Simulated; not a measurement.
# Eu2O6Mn2, a composed functional: a self-consistent calculation at fixed positions

Program: an electronic-structure code (development build), plane waves with its own PAW datasets. The cell is a known structure type with other elements put in, at an estimated volume. It was generated, and needn't be a real material.

## Input

Lengths are in Å, energies in eV and positions fractional. Keys for the starting density, mixing and convergence are left out.

```yaml
crystal:
  lattice:
    - [2.73983828, 1.58184243, 4.40833654]
    - [-2.73983828, 1.58184243, 4.40833654]
    - [0.0, -3.16369477, 4.40833654]
  atoms:
    - { symbol: Eu, position: [0.75, 0.75, 0.75] }
    - { symbol: Eu, position: [0.25, 0.25, 0.25] }
    - { symbol: O, position: [0.8067, 0.6933, 0.25] }
    - { symbol: O, position: [0.25, 0.8067, 0.6933] }
    - { symbol: O, position: [0.6933, 0.25, 0.8067] }
    - { symbol: O, position: [0.1933, 0.3067, 0.75] }
    - { symbol: O, position: [0.75, 0.1933, 0.3067] }
    - { symbol: O, position: [0.3067, 0.75, 0.1933] }
    - { symbol: Mn, position: [0.0, 0.0, 0.0] }
    - { symbol: Mn, position: [0.5, 0.5, 0.5] }
kpoints:
  mp_grid: { grid: [4, 4, 4], shift: [0.5, 0.5, 0.5] }
magnetization:
  spin_polarized: false
scf:
  occupations: { method: fermi_dirac }
  lower_state_search: "off"
hamiltonian:
  pseudopotentials: { kind: paw }
  xc: { exchange: rpbe, correlation: lyp }
basis:
  ecutwfc: 420
```

## Result

- Free energy: -28762.3335 eV per cell, -2876.2333 eV per atom (its zero depends on the PAW datasets)
- Energy extrapolated to zero smearing: -28761.7143 eV per cell
- Valence electrons: 100
- k-points at the start of the run: 10
- Spin: not polarised

Electrons near each atom are the smooth valence density's integral over a sphere (radii in Å: Eu 1.40, O 0.95, Mn 1.40). The spheres may overlap, only waves up to 11 Å⁻¹ are summed, and the values aren't ionic charges.

| Atom | Electrons |
|---|---|
| Eu 1 | 14.67 |
| Eu 2 | 14.67 |
| O 3 | 5.71 |
| O 4 | 5.71 |
| O 5 | 5.71 |
| O 6 | 5.71 |
| O 7 | 5.71 |
| O 8 | 5.71 |
| Mn 9 | 15.50 |
| Mn 10 | 15.50 |

Long-wave Fourier components of the smooth valence density, as its integral over the cell times exp(-iG·r), in electrons:

| h k l | d, Å | Re | Im |
|---|---|---|---|
| 0 1 1 | 3.855 | 9.06 | 0.00 |
| 1 1 0 | 3.855 | 9.06 | 0.00 |
| 1 0 1 | 3.855 | 9.06 | 0.00 |
| 1 -1 0 | 2.740 | 27.6 | 0.00 |
| 0 1 -1 | 2.740 | 27.6 | 0.00 |
| 1 0 -1 | 2.740 | 27.6 | 0.00 |
| 1 2 1 | 2.713 | 29.5 | 0.00 |
| 1 1 2 | 2.713 | 29.5 | 0.00 |
| 2 1 1 | 2.713 | 29.5 | 0.00 |
| 0 2 1 | 2.327 | -9.97 | 0.00 |
| 1 2 0 | 2.327 | 9.97 | 0.00 |
| 2 1 0 | 2.327 | -9.97 | 0.00 |
| 0 1 2 | 2.327 | 9.97 | 0.00 |
| 2 0 1 | 2.327 | 9.97 | 0.00 |

This state isn't known to be the ground state.
